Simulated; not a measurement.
# Fe2Cs2S4, a composed functional: a self-consistent calculation at fixed positions

Program: an electronic-structure code (development build), plane waves with its own PAW datasets. The cell is a known structure type with other elements put in, at an estimated volume. It was generated, and needn't be a real material.

## Input

Lengths are in Å, energies in eV and positions fractional. Keys for the starting density, mixing and convergence are left out.

```yaml
crystal:
  lattice:
    - [3.69128046, 5.99200595, 0.0]
    - [3.69128046, -5.99200595, 0.0]
    - [2.07904468, 0.0, -5.14582767]
  atoms:
    - { symbol: Fe, position: [0.9976, 0.0024, 0.75] }
    - { symbol: Fe, position: [0.0024, 0.9976, 0.25] }
    - { symbol: Cs, position: [0.3553, 0.6447, 0.75] }
    - { symbol: Cs, position: [0.6447, 0.3553, 0.25] }
    - { symbol: S, position: [0.2966, 0.0844, 0.9019] }
    - { symbol: S, position: [0.9156, 0.7034, 0.5981] }
    - { symbol: S, position: [0.7034, 0.9156, 0.0981] }
    - { symbol: S, position: [0.0844, 0.2966, 0.4019] }
kpoints:
  mp_grid: { grid: [3, 3, 4], shift: [0.0, 0.0, 0.0] }
magnetization:
  spin_polarized: false
scf:
  occupations: { method: fermi_dirac }
  lower_state_search: "off"
hamiltonian:
  pseudopotentials: { kind: paw }
  xc: { exchange: { b88: 0.86, rpbe: 0.14 }, correlation: vwn5 }
basis:
  ecutwfc: 420
```

## Result

- Free energy: -24238.8970 eV per cell, -3029.8621 eV per atom (its zero depends on the PAW datasets)
- Energy extrapolated to zero smearing: -24238.7325 eV per cell
- Valence electrons: 74
- k-points at the start of the run: 14
- Spin: not polarised

Electrons near each atom are the smooth valence density's integral over a sphere (radii in Å: Fe 1.40, Cs 1.40, S 1.32). The spheres may overlap, only waves up to 11 Å⁻¹ are summed, and the values aren't ionic charges.

| Atom | Electrons |
|---|---|
| Fe 1 | 15.77 |
| Fe 2 | 15.77 |
| Cs 3 | 6.72 |
| Cs 4 | 6.72 |
| S 5 | 5.33 |
| S 6 | 5.33 |
| S 7 | 5.33 |
| S 8 | 5.33 |

Long-wave Fourier components of the smooth valence density, as its integral over the cell times exp(-iG·r), in electrons:

| h k l | d, Å | Re | Im |
|---|---|---|---|
| 1 -1 0 | 5.992 | 30.4 | 0.00 |
| 0 1 0 | 5.944 | 26.6 | 0.00 |
| 1 0 0 | 5.944 | 26.6 | 0.00 |
| 0 1 1 | 4.724 | -2.33 | 0.00 |
| 1 0 1 | 4.724 | 2.33 | 0.00 |
| 1 -1 1 | 3.904 | -1.14 | 0.00 |
| 1 -1 -1 | 3.904 | 1.14 | 0.00 |
| 1 -2 0 | 3.450 | 29.4 | 0.00 |
| 2 -1 0 | 3.450 | 29.4 | 0.00 |
| 1 1 0 | 3.422 | 22.5 | 0.00 |
| 0 1 -1 | 3.384 | 13.3 | 0.00 |
| 1 0 -1 | 3.384 | -13.3 | 0.00 |
| 1 -2 -1 | 3.154 | 4.12 | 0.00 |
| 2 -1 1 | 3.154 | -4.12 | 0.00 |

This state isn't known to be the ground state.
